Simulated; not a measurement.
# H2Hf, a composed functional: a self-consistent calculation at fixed positions

Program: an electronic-structure code (development build), plane waves with its own PAW datasets. The cell is strained, with displaced atoms. It was generated, and needn't be a real material.

## Input

Lengths are in Å, energies in eV and positions fractional. Keys for the starting density, mixing and convergence are left out.

```yaml
crystal:
  lattice:
    - [-1.71834, 1.728433, 2.164812]
    - [1.727167, -1.718919, 2.164264]
    - [1.71265, 1.713229, -2.157225]
  atoms:
    - { symbol: H, position: [0.745145, 0.256079, 0.500181] }
    - { symbol: H, position: [0.248627, 0.750683, 0.493732] }
    - { symbol: Hf, position: [0.996914, 0.987463, 0.982347] }
kpoints:
  mp_grid: { grid: [7, 7, 7], shift: [0.0, 0.0, 0.0] }
magnetization:
  spin_polarized: false
scf:
  occupations: { method: tetrahedron }
  lower_state_search: "off"
hamiltonian:
  pseudopotentials: { kind: paw }
  xc: { exchange: r2scan, correlation: pbe }
basis:
  ecutwfc: 500
```

## Result

- Free energy: -15764.6639 eV per cell, -5254.8880 eV per atom (its zero depends on the PAW datasets)
- Valence electrons: 28
- k-points at the start of the run: 172
- Spin: not polarised

Electrons near each atom are the smooth valence density's integral over a sphere (radii in Å: H 0.66, Hf 1.40). The spheres may overlap, only waves up to 11 Å⁻¹ are summed, and the values aren't ionic charges.

| Atom | Electrons |
|---|---|
| H 1 | 0.77 |
| H 2 | 0.77 |
| Hf 3 | 24.15 |

Long-wave Fourier components of the smooth valence density, as its integral over the cell times exp(-iG·r), in electrons:

| h k l | d, Å | Re | Im |
|---|---|---|---|
| 1 0 0 | 2.700 | 16.1 | 0.31 |
| 0 1 0 | 2.699 | 16.0 | 1.28 |
| 0 1 -1 | 2.688 | 16.0 | -0.51 |
| 1 0 -1 | 2.688 | 16.0 | -1.48 |
| 1 -1 0 | 2.437 | 13.7 | -0.94 |
| 0 0 1 | 2.429 | 13.6 | 1.62 |
| 1 1 -1 | 2.164 | 12.2 | -0.15 |
| 1 -1 1 | 1.721 | 10.7 | 0.56 |
| 1 -1 -1 | 1.720 | 10.5 | -1.64 |
| 1 1 0 | 1.621 | 9.71 | 0.88 |
| 2 0 -1 | 1.619 | 9.71 | -0.63 |
| 0 2 -1 | 1.618 | 9.71 | 0.37 |
| 1 1 -2 | 1.611 | 9.59 | -1.13 |
| 2 -1 0 | 1.453 | 7.36 | -0.29 |

This state isn't known to be the ground state.
